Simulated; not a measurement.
# H2Y2C, r2SCAN0: a self-consistent calculation at fixed positions

Program: an electronic-structure code (development build), plane waves with its own PAW datasets. The cell matches entry 1531885 of the Crystallography Open Database, at 1.018 times its volume per atom.

## Input

Lengths are in Å, energies in eV and positions fractional. Keys for the starting density, mixing and convergence are left out.

```yaml
crystal:
  lattice:
    - [1.83901, 3.185257, 0.0]
    - [-1.83901, 3.185257, 0.0]
    - [0.0, 0.0, 6.034082]
  atoms:
    - { symbol: H, position: [0.3333, 0.3334, 0.607] }
    - { symbol: H, position: [0.6667, 0.6666, 0.393] }
    - { symbol: "Y", position: [0.3333, 0.3334, 0.2265] }
    - { symbol: "Y", position: [0.6667, 0.6666, 0.7735] }
    - { symbol: C, position: [0.0, 0.0, 0.0] }
kpoints:
  mp_grid: { grid: [3, 3, 2], shift: [0, 0, 0] }
magnetization:
  spin_polarized: false
scf:
  occupations: { method: cold, width: 0.0196 }
hamiltonian:
  pseudopotentials: { kind: paw }
  xc: r2scan0
basis:
  ecutwfc: 500
```

## Result

The hybrid ran on the mesh above. Its free energy and density were then corrected to a 6×6×3 mesh, by adding the change that an r2SCAN run showed between the two meshes.

- Free energy: -8005.5031 eV per cell, -1601.1006 eV per atom (its zero depends on the PAW datasets)
- Valence electrons: 28
- k-points at the start of the run: 8
- Spin: not polarised

Electrons near each atom are the smooth valence density's integral over a sphere (radii in Å: H 0.66, Y 1.40, C 1.06). The spheres may overlap, only waves up to 11 Å⁻¹ are summed, and the values aren't ionic charges.

| Atom | Electrons |
|---|---|
| H 1 | 0.69 |
| H 2 | 0.69 |
| Y 3 | 8.87 |
| Y 4 | 8.87 |
| C 5 | 3.69 |

Long-wave Fourier components of the smooth valence density, as its integral over the cell times exp(-iG·r), in electrons:

| h k l | d, Å | Re | Im |
|---|---|---|---|
| 0 0 1 | 6.034 | 4.93 | 0.00 |
| 0 1 0 | 3.185 | -3.76 | 0.00 |
| 1 1 0 | 3.185 | -3.75 | 0.00 |
| 1 0 0 | 3.185 | -3.75 | 0.00 |
| 0 0 2 | 3.017 | -7.21 | 0.00 |
| 0 1 1 | 2.817 | -5.29 | 0.00 |
| 0 1 -1 | 2.817 | 9.78 | 0.00 |
| 1 1 1 | 2.817 | 9.79 | 0.00 |
| 1 1 -1 | 2.817 | -5.30 | 0.00 |
| 1 0 1 | 2.817 | -5.30 | 0.00 |
| 1 0 -1 | 2.817 | 9.79 | 0.00 |
| 0 1 2 | 2.190 | 1.86 | 0.00 |
| 0 1 -2 | 2.190 | 7.15 | 0.00 |
| 1 1 2 | 2.190 | 7.15 | 0.00 |

This state isn't known to be the ground state.
